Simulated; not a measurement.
# Rh4Bi8, PBE: a self-consistent calculation at fixed positions

Program: an electronic-structure code (development build), plane waves with its own PAW datasets. The cell is a known structure type with other elements put in, then strained and with its atoms displaced. It was generated, and needn't be a real material.

## Input

Lengths are in Å, energies in eV and positions fractional. Keys for the starting density, mixing and convergence are left out.

```yaml
crystal:
  lattice:
    - [6.73866, -0.005577, 0.002901]
    - [-0.005577, 6.685916, -0.00687]
    - [0.002901, -0.00687, 6.68912]
  atoms:
    - { symbol: Rh, position: [0.949976, 0.007497, 0.035404] }
    - { symbol: Rh, position: [0.504126, 0.967654, 0.526964] }
    - { symbol: Rh, position: [0.49142, 0.461128, 0.012132] }
    - { symbol: Rh, position: [0.968888, 0.475815, 0.489029] }
    - { symbol: Bi, position: [0.41851, 0.348038, 0.340225] }
    - { symbol: Bi, position: [0.126387, 0.592534, 0.833056] }
    - { symbol: Bi, position: [0.831479, 0.148009, 0.582522] }
    - { symbol: Bi, position: [0.576193, 0.863017, 0.125508] }
    - { symbol: Bi, position: [0.655822, 0.605835, 0.632193] }
    - { symbol: Bi, position: [0.905833, 0.32777, 0.104638] }
    - { symbol: Bi, position: [0.162716, 0.909618, 0.340635] }
    - { symbol: Bi, position: [0.277428, 0.148946, 0.865468] }
kpoints:
  mp_grid: { grid: [3, 3, 3], shift: [0.5, 0.5, 0.5] }
magnetization:
  spin_polarized: false
scf:
  occupations: { method: methfessel_paxton, width: 0.1627 }
  lower_state_search: "off"
hamiltonian:
  pseudopotentials: { kind: paw }
  xc: pbe
basis:
  ecutwfc: 420
```

## Result

- Free energy: -124780.2522 eV per cell, -10398.3543 eV per atom (its zero depends on the PAW datasets)
- Energy extrapolated to zero smearing: -124780.2561 eV per cell
- Valence electrons: 188
- k-points at the start of the run: 14
- Spin: not polarised

Electrons near each atom are the smooth valence density's integral over a sphere (radii in Å: Rh 1.40, Bi 1.40). The spheres may overlap, only waves up to 11 Å⁻¹ are summed, and the values aren't ionic charges.

| Atom | Electrons |
|---|---|
| Rh 1 | 16.71 |
| Rh 2 | 16.36 |
| Rh 3 | 16.42 |
| Rh 4 | 16.49 |
| Bi 5 | 12.98 |
| Bi 6 | 12.88 |
| Bi 7 | 12.98 |
| Bi 8 | 12.83 |
| Bi 9 | 12.97 |
| Bi 10 | 13.22 |
| Bi 11 | 12.90 |
| Bi 12 | 12.89 |

Long-wave Fourier components of the smooth valence density, as its integral over the cell times exp(-iG·r), in electrons:

| h k l | d, Å | Re | Im |
|---|---|---|---|
| 1 0 0 | 6.739 | -0.36 | 3.19 |
| 0 0 1 | 6.689 | 0.36 | -5.07 |
| 0 1 0 | 6.686 | 0.48 | -14.5 |
| 1 -1 0 | 4.750 | -0.41 | 6.14 |
| 1 0 1 | 4.749 | 3.03 | -6.02 |
| 1 0 -1 | 4.745 | 4.34 | -12.0 |
| 1 1 0 | 4.742 | 0.03 | -12.3 |
| 0 1 -1 | 4.734 | 2.54 | 4.94 |
| 0 1 1 | 4.724 | -3.29 | -14.3 |
| 1 -1 1 | 3.877 | 32.2 | 4.69 |
| 1 1 -1 | 3.870 | 24.2 | 19.1 |
| 1 -1 -1 | 3.869 | 33.4 | 11.9 |
| 1 1 1 | 3.867 | 21.5 | -3.64 |
| 2 0 0 | 3.369 | 36.4 | 6.25 |

This state isn't known to be the ground state.
